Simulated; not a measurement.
# Sb2, r2SCAN: a self-consistent calculation at fixed positions

Program: an electronic-structure code (development build), plane waves with its own PAW datasets. The cell is a known structure type with other elements put in, then strained and with its atoms displaced. It was generated, and needn't be a real material.

## Input

Lengths are in Å, energies in eV and positions fractional. Keys for the starting density, mixing and convergence are left out.

```yaml
crystal:
  lattice:
    - [-0.054619, 3.278658, 3.309446]
    - [3.353378, -0.025158, 3.279986]
    - [3.354012, 3.249832, -0.025793]
  atoms:
    - { symbol: Sb, position: [0.013781, 0.98057, 0.995777] }
    - { symbol: Sb, position: [0.258226, 0.257266, 0.219243] }
kpoints:
  mp_grid: { grid: [5, 5, 5], shift: [0.5, 0.0, 0.0] }
magnetization:
  spin_polarized: false
scf:
  occupations: { method: fermi_dirac, width: 0.0238 }
  lower_state_search: "off"
hamiltonian:
  pseudopotentials: { kind: paw }
  xc: r2scan
basis:
  ecutwfc: 500
```

## Result

- Free energy: -12997.2805 eV per cell, -6498.6403 eV per atom (its zero depends on the PAW datasets)
- Energy extrapolated to zero smearing: -12997.2784 eV per cell
- Valence electrons: 30
- k-points at the start of the run: 63
- Spin: not polarised

Electrons near each atom are the smooth valence density's integral over a sphere (radii in Å: Sb 1.40). The spheres may overlap, only waves up to 11 Å⁻¹ are summed, and the values aren't ionic charges.

| Atom | Electrons |
|---|---|
| Sb 1 | 13.10 |
| Sb 2 | 13.10 |

Long-wave Fourier components of the smooth valence density, as its integral over the cell times exp(-iG·r), in electrons:

| h k l | d, Å | Re | Im |
|---|---|---|---|
| 1 0 0 | 3.877 | 10.0 | -11.5 |
| 0 0 1 | 3.833 | 12.5 | -10.1 |
| 0 1 0 | 3.833 | 9.98 | -9.25 |
| 1 1 1 | 3.795 | 9.46 | 11.1 |
| 1 1 0 | 3.307 | 0.04 | 1.28 |
| 1 0 1 | 3.276 | 0.08 | -1.88 |
| 1 0 -1 | 2.384 | 14.0 | -2.54 |
| 1 -1 0 | 2.372 | 14.1 | -1.52 |
| 1 2 1 | 2.345 | 13.9 | 1.64 |
| 1 1 2 | 2.334 | 13.7 | 2.61 |
| 2 1 1 | 2.329 | 13.9 | 0.14 |
| 0 1 -1 | 2.327 | 13.7 | -0.98 |
| 1 -1 -1 | 2.047 | 7.02 | 4.49 |
| 0 1 2 | 2.028 | 3.85 | 6.61 |

This state isn't known to be the ground state.
